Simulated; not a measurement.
# Ba2Ti2O6, PBE +U: a self-consistent calculation at fixed positions

Program: an electronic-structure code (development build), plane waves with its own PAW datasets. The cell matches entry 9016084 of the Crystallography Open Database, at 1.015 times its volume per atom.

## Input

Lengths are in Å, energies in eV and positions fractional. Keys for the starting density, mixing and convergence are left out.

```yaml
crystal:
  lattice:
    - [-4.00441739, -2.85151787, 2.86031249]
    - [-4.00441739, 2.85151787, -2.86031249]
    - [0.0, 2.85151787, 2.86031249]
  atoms:
    - { symbol: Ba, position: [0.0, 0.0, 0.0] }
    - { symbol: Ba, position: [0.5, 0.5, 0.0] }
    - { symbol: Ti, position: [0.00395, 0.49605, 0.5079] }
    - { symbol: Ti, position: [0.50395, 0.99605, 0.5079] }
    - { symbol: O, position: [0.24605, 0.75395, 0.4921] }
    - { symbol: O, position: [0.74605, 0.25395, 0.4921] }
    - { symbol: O, position: [0.246855, 0.253145, 0.50251] }
    - { symbol: O, position: [0.746855, 0.753145, 0.50251] }
    - { symbol: O, position: [0.001255, 0.498745, 0.99371] }
    - { symbol: O, position: [0.501255, 0.998745, 0.99371] }
kpoints:
  mp_grid: { grid: [3, 3, 5], shift: [0.5, 0.5, 0.0] }
magnetization:
  spin_polarized: true
scf:
  occupations: { method: fermi_dirac }
hamiltonian:
  pseudopotentials: { kind: paw }
  xc: pbe
  hubbard:
    projectors: all-electron-ortho-atomic
    sites: [{ species: Ti, l: d, u_eff: 5.28 }]
basis:
  ecutwfc: 420
```

## Result

- Free energy: -20310.1102 eV per cell, -2031.0110 eV per atom (its zero depends on the PAW datasets)
- Energy extrapolated to zero smearing: -20310.1102 eV per cell
- Valence electrons: 80
- k-points at the start of the run: 16
- Spin: collinear, with every site's spin moment under 0.01 μB

Electrons near each atom are the smooth valence density's integral over a sphere (radii in Å: Ba 1.40, Ti 1.40, O 0.95). The spheres may overlap, only waves up to 11 Å⁻¹ are summed, and the values aren't ionic charges.

| Atom | Electrons |
|---|---|
| Ba 1 | 7.45 |
| Ba 2 | 7.45 |
| Ti 3 | 11.48 |
| Ti 4 | 11.48 |
| O 5 | 5.73 |
| O 6 | 5.73 |
| O 7 | 5.72 |
| O 8 | 5.72 |
| O 9 | 5.72 |
| O 10 | 5.72 |

Long-wave Fourier components of the smooth valence density, as its integral over the cell times exp(-iG·r), in electrons:

| h k l | d, Å | Re | Im |
|---|---|---|---|
| 0 0 1 | 4.039 | -16.9 | 0.93 |
| 1 -1 0 | 4.039 | -16.9 | 0.93 |
| 1 1 0 | 4.004 | -16.9 | 0.00 |
| 1 -1 1 | 2.860 | 10.9 | -0.94 |
| 1 -1 -1 | 2.852 | 11.0 | 0.00 |
| 0 2 0 | 2.844 | 10.9 | 1.62 |
| 1 1 1 | 2.844 | 10.9 | -1.62 |
| 1 1 -1 | 2.844 | 10.9 | 1.62 |
| 2 0 0 | 2.844 | 10.9 | -1.62 |
| 0 2 -1 | 2.328 | 14.5 | -2.24 |
| 2 0 1 | 2.328 | 14.5 | 2.24 |
| 0 2 1 | 2.323 | 14.4 | 0.00 |
| 2 0 -1 | 2.323 | 14.4 | 0.00 |
| 0 0 2 | 2.019 | 30.0 | -0.02 |

This state isn't known to be the ground state.
